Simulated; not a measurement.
# MnSb2O6, PBE +U: a self-consistent calculation at fixed positions

Program: an electronic-structure code (development build), plane waves with its own PAW datasets. The cell is strained, with displaced atoms. It was generated, and needn't be a real material.

## Input

Lengths are in Å, energies in eV and positions fractional. Keys for the starting density, mixing and convergence are left out.

```yaml
crystal:
  lattice:
    - [5.142454, -0.054438, 0.013886]
    - [-2.618367, 4.556288, 0.010316]
    - [0.012436, 0.017847, 4.705737]
  atoms:
    - { symbol: Mn, position: [0.999889, 0.00311, 0.006497] }
    - { symbol: Sb, position: [0.331552, 0.662662, 0.500748] }
    - { symbol: Sb, position: [0.664583, 0.338467, 0.483845] }
    - { symbol: O, position: [0.355335, 0.987964, 0.270395] }
    - { symbol: O, position: [0.005465, 0.356577, 0.266616] }
    - { symbol: O, position: [0.648815, 0.662934, 0.267512] }
    - { symbol: O, position: [0.000309, 0.645475, 0.72055] }
    - { symbol: O, position: [0.65946, 0.007611, 0.724444] }
    - { symbol: O, position: [0.364104, 0.370722, 0.728053] }
kpoints:
  mp_grid: { grid: [4, 4, 4], shift: [0.0, 0.5, 0.5] }
magnetization:
  spin_polarized: true
scf:
  occupations: { method: methfessel_paxton, width: 0.0138 }
hamiltonian:
  pseudopotentials: { kind: paw }
  xc: pbe
  hubbard:
    projectors: all-electron-ortho-atomic
    sites: [{ species: Mn, l: d, u_eff: 3.34 }]
basis:
  ecutwfc: 420
```

## Result

- Free energy: -20268.8728 eV per cell, -2252.0970 eV per atom (its zero depends on the PAW datasets)
- Energy extrapolated to zero smearing: -20268.8728 eV per cell
- Valence electrons: 81
- k-points at the start of the run: 32
- Spin: collinear
- Total spin moment of the cell: about 5.0 μB

Electrons near each atom are the smooth valence density's integral over a sphere (radii in Å: Mn 1.40, Sb 1.40, O 0.95). The spheres may overlap, only waves up to 11 Å⁻¹ are summed, and the values aren't ionic charges. The spin moments are the program's own, from other spheres that don't overlap.

| Atom | Electrons | Spin moment, μB |
|---|---|---|
| Mn 1 | 13.86 | 4.25 |
| Sb 2 | 14.15 | 0.01 |
| Sb 3 | 13.88 | 0.01 |
| O 4 | 5.77 | 0.02 |
| O 5 | 5.78 | 0.02 |
| O 6 | 5.78 | 0.02 |
| O 7 | 5.77 | 0.02 |
| O 8 | 5.72 | 0.02 |
| O 9 | 5.78 | 0.02 |

Eigenvalues of the Hubbard occupation matrices (spin up; spin down):

- Mn 1 3d: 0.99 0.99 1.00 1.00 1.00; 0.01 0.02 0.02 0.07 0.08

Long-wave Fourier components of the smooth valence density, as its integral over the cell times exp(-iG·r), in electrons:

| h k l | d, Å | Re | Im |
|---|---|---|---|
| 0 0 1 | 4.706 | -14.8 | -1.67 |
| 0 1 0 | 4.528 | -1.81 | 0.70 |
| 1 -1 0 | 4.512 | -0.81 | 1.29 |
| 1 0 0 | 4.431 | -1.04 | 0.26 |
| 0 1 1 | 3.275 | 20.4 | -1.25 |
| 1 -1 1 | 3.258 | 19.4 | 0.72 |
| 1 -1 -1 | 3.255 | 20.4 | 0.00 |
| 0 1 -1 | 3.250 | 20.7 | 0.10 |
| 1 0 1 | 3.240 | 20.3 | 0.14 |
| 1 0 -1 | 3.212 | 19.5 | 0.05 |
| 1 -2 0 | 2.627 | 12.7 | 0.26 |
| 1 1 0 | 2.580 | 13.5 | 0.48 |
| 2 -1 0 | 2.571 | 12.5 | 0.88 |
| 0 0 2 | 2.353 | 1.78 | -0.34 |

This state isn't known to be the ground state.
